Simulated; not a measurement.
# O6Li2Bi2, PBE: a self-consistent calculation at fixed positions

Program: an electronic-structure code (development build), plane waves with its own PAW datasets. The cell is a known structure type with other elements put in, at an estimated volume. It was generated, and needn't be a real material.

## Input

Lengths are in Å, energies in eV and positions fractional. Keys for the starting density, mixing and convergence are left out.

```yaml
crystal:
  lattice:
    - [5.16563, 0.0, 0.0]
    - [-2.582815, 4.473569, 0.0]
    - [0.0, 0.0, 4.875193]
  atoms:
    - { symbol: O, position: [0.3425, 0.094, 0.9152], spin: 0.1 }
    - { symbol: O, position: [0.2485, 0.3425, 0.4152], spin: 0.1 }
    - { symbol: O, position: [0.906, 0.2485, 0.9152], spin: 0.1 }
    - { symbol: O, position: [0.6575, 0.906, 0.4152], spin: 0.1 }
    - { symbol: O, position: [0.7515, 0.6575, 0.9152], spin: 0.1 }
    - { symbol: O, position: [0.094, 0.7515, 0.4152], spin: 0.1 }
    - { symbol: Li, position: [0.0, 0.0, 0.661], spin: 0.1 }
    - { symbol: Li, position: [0.0, 0.0, 0.161], spin: 0.1 }
    - { symbol: Bi, position: [0.3333, 0.6667, 0.25], spin: 0.1 }
    - { symbol: Bi, position: [0.6666, 0.3333, 0.75], spin: 0.1 }
kpoints:
  mp_grid: { grid: [4, 4, 4], shift: [0.0, 0.0, 0.5] }
magnetization:
  spin_polarized: true
scf:
  occupations: { method: fermi_dirac, width: 0.023 }
hamiltonian:
  pseudopotentials: { kind: paw }
  xc: pbe
basis:
  ecutwfc: 420
total_charge: -1.0
```

## Result

- Free energy: -28581.1399 eV per cell, -2858.1140 eV per atom (its zero depends on the PAW datasets)
- Energy extrapolated to zero smearing: -28581.1354 eV per cell
- Valence electrons: 73
- k-points at the start of the run: 32
- Spin: collinear
- Total spin moment of the cell: about 0.5 μB

Electrons near each atom are the smooth valence density's integral over a sphere (radii in Å: O 0.95, Li 1.40, Bi 1.40). The spheres may overlap, only waves up to 11 Å⁻¹ are summed, and the values aren't ionic charges. The spin moments are the program's own, from other spheres that don't overlap.

| Atom | Electrons | Spin moment, μB |
|---|---|---|
| O 1 | 5.98 | 0.04 |
| O 2 | 5.98 | 0.04 |
| O 3 | 5.98 | 0.04 |
| O 4 | 5.98 | 0.04 |
| O 5 | 5.98 | 0.04 |
| O 6 | 5.98 | 0.04 |
| Li 7 | 4.07 | 0.00 |
| Li 8 | 4.07 | 0.00 |
| Bi 9 | 15.11 | 0.01 |
| Bi 10 | 15.11 | 0.01 |

Long-wave Fourier components of the smooth valence density, as its integral over the cell times exp(-iG·r), in electrons:

| h k l | d, Å | Re | Im |
|---|---|---|---|
| 0 1 0 | 4.474 | -2.92 | 0.00 |
| 1 0 0 | 4.474 | -2.92 | 0.00 |
| 1 -1 0 | 4.474 | -2.92 | 0.00 |
| 0 1 1 | 3.296 | 18.3 | -5.87 |
| 0 1 -1 | 3.296 | -18.3 | -5.87 |
| 1 0 1 | 3.296 | -18.3 | 5.87 |
| 1 0 -1 | 3.296 | 18.3 | 5.88 |
| 1 -1 1 | 3.296 | 18.3 | -5.87 |
| 1 -1 -1 | 3.296 | -18.3 | -5.88 |
| 1 1 0 | 2.583 | 6.84 | 0.00 |
| 1 -2 0 | 2.583 | 6.84 | 0.00 |
| 2 -1 0 | 2.583 | 6.84 | 0.01 |
| 0 0 2 | 2.438 | -2.48 | 17.2 |
| 1 1 1 | 2.282 | 6.55 | -10.9 |

This state isn't known to be the ground state.
